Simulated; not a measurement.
# Rb2NaCrF6, r2SCAN +U: a self-consistent calculation at fixed positions

Program: an electronic-structure code (development build), plane waves with its own PAW datasets. The cell is a slab in vacuum. It was generated, and needn't be a real material.

## Input

Lengths are in Å, energies in eV and positions fractional. Keys for the starting density, mixing and convergence are left out.

```yaml
crystal:
  lattice:
    - [5.879022, 0.0, 0.0]
    - [2.948729, -5.084612, 0.0]
    - [0.0, 0.0, 20.65365408]
  atoms:
    - { symbol: Rb, position: [0.377038, 0.365151, 0.46826033] }
    - { symbol: Rb, position: [0.046072, 0.028168, 0.58110818] }
    - { symbol: Na, position: [0.716537, 0.702825, 0.52420874] }
    - { symbol: Cr, position: [0.052064, 0.023457, 0.41154945], spin: 3.0 }
    - { symbol: F, position: [0.531176, 0.518712, 0.58302426] }
    - { symbol: F, position: [0.341893, 0.878961, 0.45864864] }
    - { symbol: F, position: [0.880505, 0.884674, 0.46044368] }
    - { symbol: F, position: [0.053972, 0.517712, 0.58845055] }
    - { symbol: F, position: [0.88115, 0.345505, 0.46773335] }
    - { symbol: F, position: [0.518917, 0.059476, 0.58730024] }
kpoints:
  mp_grid: { grid: [4, 4, 1], shift: [0.5, 0.5, 0.0] }
magnetization:
  spin_polarized: true
scf:
  occupations: { method: fermi_dirac }
hamiltonian:
  pseudopotentials: { kind: paw }
  xc: r2scan
  hubbard:
    projectors: all-electron-ortho-atomic
    sites: [{ species: Cr, l: d, u_eff: 6.86 }]
efield:
  axis: 3
  dipole_correction: true
  amplitude: -0.279
basis:
  ecutwfc: 500
```

## Result

- Free energy: -16288.0586 eV per cell, -1628.8059 eV per atom (its zero depends on the PAW datasets)
- Energy extrapolated to zero smearing: -16288.0098 eV per cell
- Valence electrons: 83
- k-points at the start of the run: 8
- Spin: collinear
- Total spin moment of the cell: about 3.0 μB

Electrons near each atom are the smooth valence density's integral over a sphere (radii in Å: Rb 1.40, Na 1.40, Cr 1.40, F 0.96). The spheres may overlap, only waves up to 11 Å⁻¹ are summed, and the values aren't ionic charges. The spin moments are the program's own, from other spheres that don't overlap.

| Atom | Electrons | Spin moment, μB |
|---|---|---|
| Rb 1 | 7.46 | 0.00 |
| Rb 2 | 7.46 | 0.00 |
| Na 3 | 8.58 | 0.00 |
| Cr 4 | 13.70 | 2.79 |
| F 5 | 6.57 | -0.34 |
| F 6 | 6.80 | -0.01 |
| F 7 | 6.77 | 0.00 |
| F 8 | 6.56 | -0.37 |
| F 9 | 6.74 | 0.00 |
| F 10 | 6.56 | -0.36 |

Eigenvalues of the Hubbard occupation matrices (spin up; spin down):

- Cr 4 3d: 0.14 0.97 0.98 0.99 0.99; 0.03 0.04 0.04 0.07 0.10

Long-wave Fourier components of the smooth valence density, as the integral over the cell of the density times exp(-iG·r), in electrons:

| h k l | d, Å | Re | Im |
|---|---|---|---|
| 0 0 1 | 20.654 | -75.2 | 2.82 |
| 0 0 2 | 10.327 | 54.4 | -3.72 |
| 0 0 3 | 6.885 | -27.1 | 1.56 |
| 0 0 4 | 5.163 | 1.39 | 3.51 |
| 1 1 0 | 5.094 | 6.29 | -8.01 |
| 1 0 0 | 5.086 | 10.2 | 0.84 |
| 0 1 0 | 5.085 | 10.2 | 2.35 |
| 1 1 1 | 4.946 | -7.89 | 0.17 |
| 1 1 -1 | 4.946 | -1.83 | 14.6 |
| 1 0 1 | 4.938 | -11.0 | -8.38 |
| 1 0 -1 | 4.938 | -6.20 | 4.99 |
| 0 1 1 | 4.937 | -9.20 | -10.3 |
| 0 1 -1 | 4.937 | -7.75 | 4.87 |
| 1 1 2 | 4.568 | 6.00 | 6.57 |

This state isn't known to be the ground state.
